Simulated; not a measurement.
# Pd2Te2F12, a composed functional: a self-consistent calculation at fixed positions

Program: an electronic-structure code (development build), plane waves with its own PAW datasets. The cell is a known structure type with other elements put in, at an estimated volume. It was generated, and needn't be a real material.

## Input

Lengths are in Å, energies in eV and positions fractional. Keys for the starting density, mixing and convergence are left out.

```yaml
crystal:
  lattice:
    - [3.788172, 5.601128, 0.0]
    - [3.788172, -5.601128, 0.0]
    - [0.0, 0.0, -5.43591]
  atoms:
    - { symbol: Pd, position: [0.25, 0.75, 0.5584], spin: 1.0 }
    - { symbol: Pd, position: [0.75, 0.25, 0.4416], spin: -1.0 }
    - { symbol: Te, position: [0.25, 0.25, 0.0] }
    - { symbol: Te, position: [0.75, 0.75, 0.0] }
    - { symbol: F, position: [0.43, 0.57, 0.847] }
    - { symbol: F, position: [0.07, 0.93, 0.847] }
    - { symbol: F, position: [0.57, 0.43, 0.153] }
    - { symbol: F, position: [0.93, 0.07, 0.153] }
    - { symbol: F, position: [0.677, 0.927, 0.753] }
    - { symbol: F, position: [0.823, 0.573, 0.753] }
    - { symbol: F, position: [0.927, 0.677, 0.247] }
    - { symbol: F, position: [0.573, 0.823, 0.247] }
    - { symbol: F, position: [0.323, 0.073, 0.247] }
    - { symbol: F, position: [0.177, 0.427, 0.247] }
    - { symbol: F, position: [0.073, 0.323, 0.753] }
    - { symbol: F, position: [0.427, 0.177, 0.753] }
kpoints:
  mp_grid: { grid: [3, 3, 4], shift: [0.0, 0.0, 0.5] }
magnetization:
  spin_polarized: true
scf:
  occupations: { method: fermi_dirac, width: 0.0216 }
hamiltonian:
  pseudopotentials: { kind: paw }
  xc:
    exchange: { pbe: { weight: 1.0, kappa: 1.044, mu: 0.2574 } }
    correlation: { pbe: { weight: 1.0, beta: 0.0782 } }
basis:
  ecutwfc: 420
```

## Result

- Free energy: -37769.1157 eV per cell, -2360.5697 eV per atom (its zero depends on the PAW datasets)
- Energy extrapolated to zero smearing: -37769.1145 eV per cell
- Valence electrons: 152
- k-points at the start of the run: 18 (the crystal's symmetry wasn't imposed)
- Spin: collinear
- Total spin moment of the cell: about 0.0 μB

Electrons near each atom are the smooth valence density's integral over a sphere (radii in Å: Pd 1.40, Te 1.40, F 0.96). The spheres may overlap, only waves up to 11 Å⁻¹ are summed, and the values aren't ionic charges. The spin moments are the program's own, from other spheres that don't overlap.

| Atom | Electrons | Spin moment, μB |
|---|---|---|
| Pd 1 | 16.56 | 0.91 |
| Pd 2 | 16.56 | -0.91 |
| Te 3 | 14.35 | 0.00 |
| Te 4 | 14.35 | 0.00 |
| F 5 | 6.71 | 0.02 |
| F 6 | 6.71 | 0.02 |
| F 7 | 6.71 | -0.02 |
| F 8 | 6.71 | -0.02 |
| F 9 | 6.70 | -0.01 |
| F 10 | 6.70 | -0.01 |
| F 11 | 6.70 | 0.01 |
| F 12 | 6.70 | 0.01 |
| F 13 | 6.70 | 0.01 |
| F 14 | 6.70 | 0.01 |
| F 15 | 6.70 | -0.01 |
| F 16 | 6.70 | -0.01 |

Long-wave Fourier components of the smooth valence density, as its integral over the cell times exp(-iG·r), in electrons:

| h k l | d, Å | Re | Im |
|---|---|---|---|
| 1 -1 0 | 5.601 | 11.5 | 0.00 |
| 0 0 1 | 5.436 | 12.7 | 0.00 |
| 0 1 1 | 4.109 | -7.35 | 0.00 |
| 0 1 -1 | 4.109 | 7.35 | 0.00 |
| 1 0 1 | 4.109 | 7.35 | 0.00 |
| 1 0 -1 | 4.109 | -7.35 | 0.00 |
| 1 -1 1 | 3.901 | 55.9 | 0.00 |
| 1 -1 -1 | 3.901 | 55.9 | 0.00 |
| 1 1 0 | 3.788 | -8.93 | 0.00 |
| 0 2 0 | 3.138 | -28.5 | 0.00 |
| 2 0 0 | 3.138 | -28.5 | 0.00 |
| 1 1 1 | 3.108 | -28.9 | 0.00 |
| 1 1 -1 | 3.108 | -28.9 | 0.00 |
| 1 -2 1 | 2.852 | -0.88 | 0.00 |

This state isn't known to be the ground state.
